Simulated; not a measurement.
# Ge2Ag2Ba, a composed functional: a self-consistent calculation at fixed positions

Program: an electronic-structure code (development build), plane waves with its own PAW datasets. The cell is strained, with displaced atoms. It was generated, and needn't be a real material.

## Input

Lengths are in Å, energies in eV and positions fractional. Keys for the starting density, mixing and convergence are left out.

```yaml
crystal:
  lattice:
    - [-0.027242, 4.783539, -0.119363]
    - [4.667147, -0.027242, 0.095762]
    - [2.208195, 2.517448, -5.342339]
  atoms:
    - { symbol: Ge, position: [0.376453, 0.364658, 0.24677] }
    - { symbol: Ge, position: [0.635478, 0.599707, 0.759292] }
    - { symbol: Ag, position: [0.733367, 0.240036, 0.526785] }
    - { symbol: Ag, position: [0.214025, 0.761983, 0.505439] }
    - { symbol: Ba, position: [0.012195, 0.981902, 0.982456] }
kpoints:
  mp_grid: { grid: [4, 4, 4], shift: [0.5, 0.5, 0.0] }
magnetization:
  spin_polarized: false
scf:
  occupations: { method: fermi_dirac }
  lower_state_search: "off"
hamiltonian:
  pseudopotentials: { kind: paw }
  xc:
    exchange: { pbe: { weight: 1.0, kappa: 1.239, mu: 0.1909 } }
    correlation: pbe
basis:
  ecutwfc: 420
```

## Result

- Free energy: -29641.6190 eV per cell, -5928.3238 eV per atom (its zero depends on the PAW datasets)
- Energy extrapolated to zero smearing: -29641.5852 eV per cell
- Valence electrons: 76
- k-points at the start of the run: 32
- Spin: not polarised

Electrons near each atom are the smooth valence density's integral over a sphere (radii in Å: Ge 1.40, Ag 1.40, Ba 1.40). The spheres may overlap, only waves up to 11 Å⁻¹ are summed, and the values aren't ionic charges.

| Atom | Electrons |
|---|---|
| Ge 1 | 12.85 |
| Ge 2 | 12.98 |
| Ag 3 | 18.10 |
| Ag 4 | 18.12 |
| Ba 5 | 7.39 |

Long-wave Fourier components of the smooth valence density, as its integral over the cell times exp(-iG·r), in electrons:

| h k l | d, Å | Re | Im |
|---|---|---|---|
| 0 0 1 | 5.322 | -25.0 | 4.07 |
| 1 0 1 | 4.444 | -15.6 | 0.92 |
| 0 1 0 | 4.338 | -9.10 | -1.26 |
| 1 0 0 | 4.279 | -8.27 | 0.47 |
| 0 1 1 | 4.209 | -10.6 | -0.24 |
| 1 -1 0 | 3.354 | -2.34 | -8.45 |
| 1 1 1 | 3.321 | -2.61 | 0.17 |
| 1 -1 1 | 2.925 | 29.6 | 1.11 |
| 1 0 2 | 2.920 | 19.9 | -0.62 |
| 0 1 -1 | 2.881 | 11.9 | 1.29 |
| 1 1 2 | 2.825 | 27.9 | -0.25 |
| 1 1 0 | 2.810 | 27.0 | 3.94 |
| 1 0 -1 | 2.782 | 15.9 | -0.73 |
| 0 1 2 | 2.770 | 13.7 | 2.19 |

This state isn't known to be the ground state.
